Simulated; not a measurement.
# La3Hf, a composed functional: a self-consistent calculation at fixed positions

Program: an electronic-structure code (development build), plane waves with its own PAW datasets. The cell is a known structure type with other elements put in, at an estimated volume. It was generated, and needn't be a real material.

## Input

Lengths are in Å, energies in eV and positions fractional. Keys for the starting density, mixing and convergence are left out.

```yaml
crystal:
  lattice:
    - [4.798508, 0.0, 0.0]
    - [0.0, 4.798508, 0.0]
    - [0.0, 0.0, 4.798508]
  atoms:
    - { symbol: La, position: [0.0, 0.5, 0.5] }
    - { symbol: La, position: [0.5, 0.0, 0.5] }
    - { symbol: La, position: [0.5, 0.5, 0.0] }
    - { symbol: Hf, position: [0.0, 0.0, 0.0] }
kpoints:
  mp_grid: { grid: [2, 2, 2], shift: [0, 0, 0] }
magnetization:
  spin_polarized: false
scf:
  occupations: { method: fermi_dirac }
hamiltonian:
  pseudopotentials: { kind: paw }
  xc:
    exchange: hjs_pbesol
    correlation: pbesol
    exx: { coeff: 0.327, omega: 0.288 }
basis:
  ecutwfc: 420
```

## Result

The hybrid ran on the mesh above. Its free energy and density were then corrected to a 4×4×4 mesh, by adding the change that a PBEsol run showed between the two meshes.

- Free energy: -34232.6624 eV per cell, -8558.1656 eV per atom (its zero depends on the PAW datasets)
- Valence electrons: 59
- k-points at the start of the run: 4
- Spin: not polarised

Electrons near each atom are the smooth valence density's integral over a sphere (radii in Å: La 1.40, Hf 1.40). The spheres may overlap, only waves up to 11 Å⁻¹ are summed, and the values aren't ionic charges.

| Atom | Electrons |
|---|---|
| La 1 | 8.42 |
| La 2 | 8.42 |
| La 3 | 8.42 |
| Hf 4 | 23.83 |

Long-wave Fourier components of the smooth valence density, as its integral over the cell times exp(-iG·r), in electrons:

| h k l | d, Å | Re | Im |
|---|---|---|---|
| 0 0 1 | 4.798 | 14.6 | 0.00 |
| 0 1 0 | 4.798 | 14.6 | 0.00 |
| 1 0 0 | 4.798 | 14.6 | 0.00 |
| 0 1 1 | 3.393 | 13.8 | 0.00 |
| 0 1 -1 | 3.393 | 13.8 | 0.00 |
| 1 0 1 | 3.393 | 13.8 | 0.00 |
| 1 0 -1 | 3.393 | 13.8 | 0.00 |
| 1 1 0 | 3.393 | 13.8 | 0.00 |
| 1 -1 0 | 3.393 | 13.8 | 0.00 |
| 1 1 1 | 2.770 | 26.4 | 0.00 |
| 1 1 -1 | 2.770 | 26.4 | 0.00 |
| 1 -1 1 | 2.770 | 26.4 | 0.00 |
| 1 -1 -1 | 2.770 | 26.4 | 0.00 |
| 0 0 2 | 2.399 | 21.8 | 0.00 |

This state isn't known to be the ground state.
